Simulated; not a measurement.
# Cu4I2, PBE: a self-consistent calculation at fixed positions

Program: an electronic-structure code (development build), plane waves with its own PAW datasets. The cell is a known structure type with other elements put in, at an estimated volume. It was generated, and needn't be a real material.

## Input

Lengths are in Å, energies in eV and positions fractional. Keys for the starting density, mixing and convergence are left out.

```yaml
crystal:
  lattice:
    - [4.429528, 0.0, 0.0]
    - [0.0, 7.234896, 0.0]
    - [-1.476182, 0.0, 8.353299]
  atoms:
    - { symbol: Cu, position: [0.5, 0.0, 0.5] }
    - { symbol: Cu, position: [0.5, 0.5, 0.5] }
    - { symbol: I, position: [0.25, 0.25, 0.25] }
    - { symbol: I, position: [0.75, 0.75, 0.75] }
    - { symbol: Cu, position: [0.875, 0.375, 0.875] }
    - { symbol: Cu, position: [0.125, 0.875, 0.125] }
kpoints:
  mp_grid: { grid: [4, 3, 2], shift: [0.5, 0.0, 0.5] }
magnetization:
  spin_polarized: false
scf:
  occupations: { method: fermi_dirac }
  lower_state_search: "off"
hamiltonian:
  pseudopotentials: { kind: paw }
  xc: pbe
basis:
  ecutwfc: 420
```

## Result

- Free energy: -41519.6693 eV per cell, -6919.9449 eV per atom (its zero depends on the PAW datasets)
- Energy extrapolated to zero smearing: -41519.6116 eV per cell
- Valence electrons: 110
- k-points at the start of the run: 8
- Spin: not polarised

Electrons near each atom are the smooth valence density's integral over a sphere (radii in Å: Cu 1.40, I 1.40). The spheres may overlap, only waves up to 11 Å⁻¹ are summed, and the values aren't ionic charges.

| Atom | Electrons |
|---|---|
| Cu 1 | 17.94 |
| Cu 2 | 17.94 |
| I 3 | 14.97 |
| I 4 | 14.97 |
| Cu 5 | 17.91 |
| Cu 6 | 17.91 |

Long-wave Fourier components of the smooth valence density, as its integral over the cell times exp(-iG·r), in electrons:

| h k l | d, Å | Re | Im |
|---|---|---|---|
| 0 0 1 | 8.353 | -10.6 | 0.00 |
| 0 1 1 | 5.469 | -11.2 | -17.3 |
| 0 1 -1 | 5.469 | 11.2 | 17.3 |
| 1 0 0 | 4.362 | -9.69 | 0.00 |
| 0 0 2 | 4.177 | 7.19 | 0.00 |
| 1 0 -1 | 4.176 | 90.5 | 0.00 |
| 1 1 0 | 3.736 | -7.86 | -15.9 |
| 1 -1 0 | 3.736 | 7.86 | -15.9 |
| 0 2 0 | 3.617 | 8.01 | 31.3 |
| 0 1 2 | 3.617 | 22.1 | -22.1 |
| 0 1 -2 | 3.617 | -22.1 | 22.1 |
| 1 0 1 | 3.617 | 8.03 | 0.00 |
| 0 2 1 | 3.320 | -30.2 | 21.4 |
| 0 2 -1 | 3.320 | -30.2 | 21.4 |

This state isn't known to be the ground state.
